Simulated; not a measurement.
# Ti2O4, a composed functional: a self-consistent calculation at fixed positions

Program: an electronic-structure code (development build), plane waves with its own PAW datasets. The cell matches entry 7206075 of the Crystallography Open Database, at 0.999 times its volume per atom.

## Input

Lengths are in Å, energies in eV and positions fractional. Keys for the starting density, mixing and convergence are left out.

```yaml
crystal:
  lattice:
    - [0.0, 3.784234, 0.0]
    - [3.784234, 0.0, 0.0]
    - [1.892117, 1.892117, -4.758837]
  atoms:
    - { symbol: Ti, position: [0.0, 0.0, 0.0], spin: 1.0 }
    - { symbol: Ti, position: [0.75, 0.25, 0.5], spin: 1.0 }
    - { symbol: O, position: [0.21017, 0.21017, 0.57966], spin: 0.0 }
    - { symbol: O, position: [0.96017, 0.46017, 0.07966], spin: 0.0 }
    - { symbol: O, position: [0.53983, 0.03983, 0.92034], spin: 0.0 }
    - { symbol: O, position: [0.78983, 0.78983, 0.42034], spin: 0.0 }
kpoints:
  mp_grid: { grid: [3, 3, 2], shift: [0, 0, 0] }
magnetization:
  spin_polarized: true
scf:
  occupations: { method: gaussian, width: 0.1049 }
hamiltonian:
  pseudopotentials: { kind: paw }
  xc: { preset: r2scan0, exx: 0.206 }
basis:
  ecutwfc: 500
```

## Result

The hybrid ran on the mesh above. Its free energy and density were then corrected to a 5×5×4 mesh, by adding the change that an r2SCAN run showed between the two meshes.

- Free energy: -7289.1243 eV per cell, -1214.8540 eV per atom (its zero depends on the PAW datasets)
- Valence electrons: 48
- k-points at the start of the run: 8
- Spin: collinear, with every site's spin moment under 0.01 μB

Electrons near each atom are the smooth valence density's integral over a sphere (radii in Å: Ti 1.40, O 0.95). The spheres may overlap, only waves up to 11 Å⁻¹ are summed, and the values aren't ionic charges.

| Atom | Electrons |
|---|---|
| Ti 1 | 11.88 |
| Ti 2 | 11.88 |
| O 3 | 5.83 |
| O 4 | 5.83 |
| O 5 | 5.83 |
| O 6 | 5.83 |

Long-wave Fourier components of the smooth valence density, as its integral over the cell times exp(-iG·r), in electrons:

| h k l | d, Å | Re | Im |
|---|---|---|---|
| 0 1 0 | 3.517 | 10.3 | -10.3 |
| 0 1 1 | 3.517 | 10.3 | 10.3 |
| 1 0 0 | 3.517 | 10.3 | 10.3 |
| 1 0 1 | 3.517 | 10.3 | -10.3 |
| 0 1 2 | 2.431 | 0.57 | -0.57 |
| 0 1 -1 | 2.431 | 0.57 | 0.57 |
| 1 0 2 | 2.431 | 0.57 | 0.57 |
| 1 0 -1 | 2.431 | 0.57 | -0.57 |
| 0 0 2 | 2.379 | 19.7 | 0.00 |
| 1 1 0 | 2.332 | -1.64 | 0.00 |
| 1 1 2 | 2.332 | -1.63 | 0.00 |
| 1 -1 1 | 2.332 | -1.63 | 0.00 |
| 1 -1 -1 | 2.332 | -1.63 | 0.00 |
| 0 2 1 | 1.892 | 20.2 | 0.00 |

This state isn't known to be the ground state. A hybrid can settle in a wrong state on a partly filled d or f shell, so these values are doubtful.
